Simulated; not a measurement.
# BaRbSb2Li2, a composed functional: a self-consistent calculation at fixed positions

Program: an electronic-structure code (development build), plane waves with its own PAW datasets. The cell is a crystal's, with a point defect. It was generated, and needn't be a real material.

## Input

Lengths are in Å, energies in eV and positions fractional. Keys for the starting density, mixing and convergence are left out.

```yaml
crystal:
  lattice:
    - [5.028146, 0.037498, 0.035817]
    - [-2.481598, 4.305937, -0.005627]
    - [0.065913, 0.026098, 9.05119]
  atoms:
    - { symbol: Ba, position: [0.985637, 0.980122, 0.953058] }
    - { symbol: Rb, position: [0.023502, 0.995868, 0.472904] }
    - { symbol: Sb, position: [0.680685, 0.312228, 0.217658] }
    - { symbol: Sb, position: [0.328268, 0.649673, 0.733779] }
    - { symbol: Li, position: [0.439207, 0.706527, 0.299863] }
    - { symbol: Li, position: [0.663938, 0.36196, 0.732736] }
kpoints:
  mp_grid: { grid: [4, 4, 2], shift: [0.5, 0.0, 0.5] }
magnetization:
  spin_polarized: false
scf:
  occupations: { method: fermi_dirac }
  lower_state_search: "off"
hamiltonian:
  pseudopotentials: { kind: paw }
  xc: { exchange: rpw86, correlation: pbe }
basis:
  ecutwfc: 420
```

## Result

- Free energy: -22794.9752 eV per cell, -3799.1625 eV per atom (its zero depends on the PAW datasets)
- Energy extrapolated to zero smearing: -22794.8988 eV per cell
- Valence electrons: 55
- k-points at the start of the run: 16
- Spin: not polarised

Electrons near each atom are the smooth valence density's integral over a sphere (radii in Å: Ba 1.40, Rb 1.40, Sb 1.40, Li 1.40). The spheres may overlap, only waves up to 11 Å⁻¹ are summed, and the values aren't ionic charges.

| Atom | Electrons |
|---|---|
| Ba 1 | 7.34 |
| Rb 2 | 7.48 |
| Sb 3 | 13.11 |
| Sb 4 | 13.18 |
| Li 5 | 2.53 |
| Li 6 | 2.60 |

Long-wave Fourier components of the smooth valence density, as its integral over the cell times exp(-iG·r), in electrons:

| h k l | d, Å | Re | Im |
|---|---|---|---|
| 0 0 1 | 9.050 | 0.59 | 1.49 |
| 0 0 2 | 4.525 | -15.7 | -0.90 |
| 1 0 0 | 4.375 | -1.94 | 0.99 |
| 0 1 0 | 4.324 | -1.64 | -0.02 |
| 1 -1 0 | 4.319 | -2.22 | 0.80 |
| 1 0 1 | 3.963 | 16.3 | 4.96 |
| 1 0 -1 | 3.915 | -16.6 | 3.51 |
| 1 -1 1 | 3.912 | -15.1 | 0.37 |
| 0 1 1 | 3.910 | -15.7 | -5.50 |
| 0 1 -1 | 3.893 | 14.6 | -0.22 |
| 1 -1 -1 | 3.883 | 12.2 | -4.79 |
| 1 0 2 | 3.170 | 20.0 | 4.11 |
| 1 -1 2 | 3.139 | 15.5 | 4.27 |
| 0 1 2 | 3.135 | 13.9 | 6.90 |

This state isn't known to be the ground state.
